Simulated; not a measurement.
# Br8Pb4, PBE: a self-consistent calculation at fixed positions

Program: an electronic-structure code (development build), plane waves with its own PAW datasets. The cell is a crystal's, with a point defect. It was generated, and needn't be a real material.

## Input

Lengths are in Å, energies in eV and positions fractional. Keys for the starting density, mixing and convergence are left out.

```yaml
crystal:
  lattice:
    - [8.125957, 0.031644, 0.198511]
    - [0.03746, 9.505426, -0.50342]
    - [0.116557, -0.2497, 4.771857]
  atoms:
    - { symbol: Br, position: [0.852759, 0.088161, 0.204391] }
    - { symbol: Br, position: [0.129688, 0.929313, 0.734354] }
    - { symbol: Br, position: [0.329098, 0.389646, 0.255948] }
    - { symbol: Br, position: [0.65253, 0.564125, 0.717159] }
    - { symbol: Br, position: [0.493234, 0.837704, 0.251833] }
    - { symbol: Pb, position: [0.50594, 0.167359, 0.748255] }
    - { symbol: Br, position: [0.971604, 0.6701, 0.282389] }
    - { symbol: Br, position: [0.02658, 0.331671, 0.749948] }
    - { symbol: Pb, position: [0.266701, 0.08356, 0.211049] }
    - { symbol: Pb, position: [0.717355, 0.923095, 0.7425] }
    - { symbol: Pb, position: [0.775223, 0.388397, 0.230931] }
    - { symbol: Br, position: [0.228636, 0.607548, 0.788341] }
kpoints:
  mp_grid: { grid: [3, 2, 4], shift: [0.5, 0.5, 0.5] }
magnetization:
  spin_polarized: false
scf:
  occupations: { method: fermi_dirac }
  lower_state_search: "off"
hamiltonian:
  pseudopotentials: { kind: paw }
  xc: pbe
basis:
  ecutwfc: 420
```

## Result

- Free energy: -69894.2945 eV per cell, -5824.5245 eV per atom (its zero depends on the PAW datasets)
- Energy extrapolated to zero smearing: -69894.1336 eV per cell
- Valence electrons: 112
- k-points at the start of the run: 12
- Spin: not polarised

Electrons near each atom are the smooth valence density's integral over a sphere (radii in Å: Br 1.40, Pb 1.40). The spheres may overlap, only waves up to 11 Å⁻¹ are summed, and the values aren't ionic charges.

| Atom | Electrons |
|---|---|
| Br 1 | 6.08 |
| Br 2 | 6.00 |
| Br 3 | 5.93 |
| Br 4 | 6.00 |
| Br 5 | 6.01 |
| Pb 6 | 11.92 |
| Br 7 | 5.92 |
| Br 8 | 6.01 |
| Pb 9 | 11.89 |
| Pb 10 | 11.84 |
| Pb 11 | 11.80 |
| Br 12 | 5.83 |

Long-wave Fourier components of the smooth valence density, as the integral over the cell of the density times exp(-iG·r), in electrons:

| h k l | d, Å | Re | Im |
|---|---|---|---|
| 0 1 0 | 9.466 | 11.5 | -12.6 |
| 1 0 0 | 8.118 | -5.97 | 6.26 |
| 1 1 0 | 6.198 | -9.99 | -0.21 |
| 1 -1 0 | 6.127 | -5.66 | -8.92 |
| 0 0 1 | 4.748 | 2.98 | 0.51 |
| 0 2 0 | 4.733 | 10.8 | 1.04 |
| 0 1 -1 | 4.435 | 9.03 | -10.1 |
| 1 0 1 | 4.190 | -4.42 | -9.01 |
| 1 2 0 | 4.110 | -13.9 | 6.82 |
| 0 1 1 | 4.075 | -4.79 | 3.18 |
| 1 -2 0 | 4.068 | 17.6 | -1.82 |
| 2 0 0 | 4.059 | -14.4 | -0.74 |
| 1 0 -1 | 4.013 | 5.33 | 4.68 |
| 1 -1 1 | 3.961 | -12.2 | 1.06 |

This state isn't known to be the ground state.
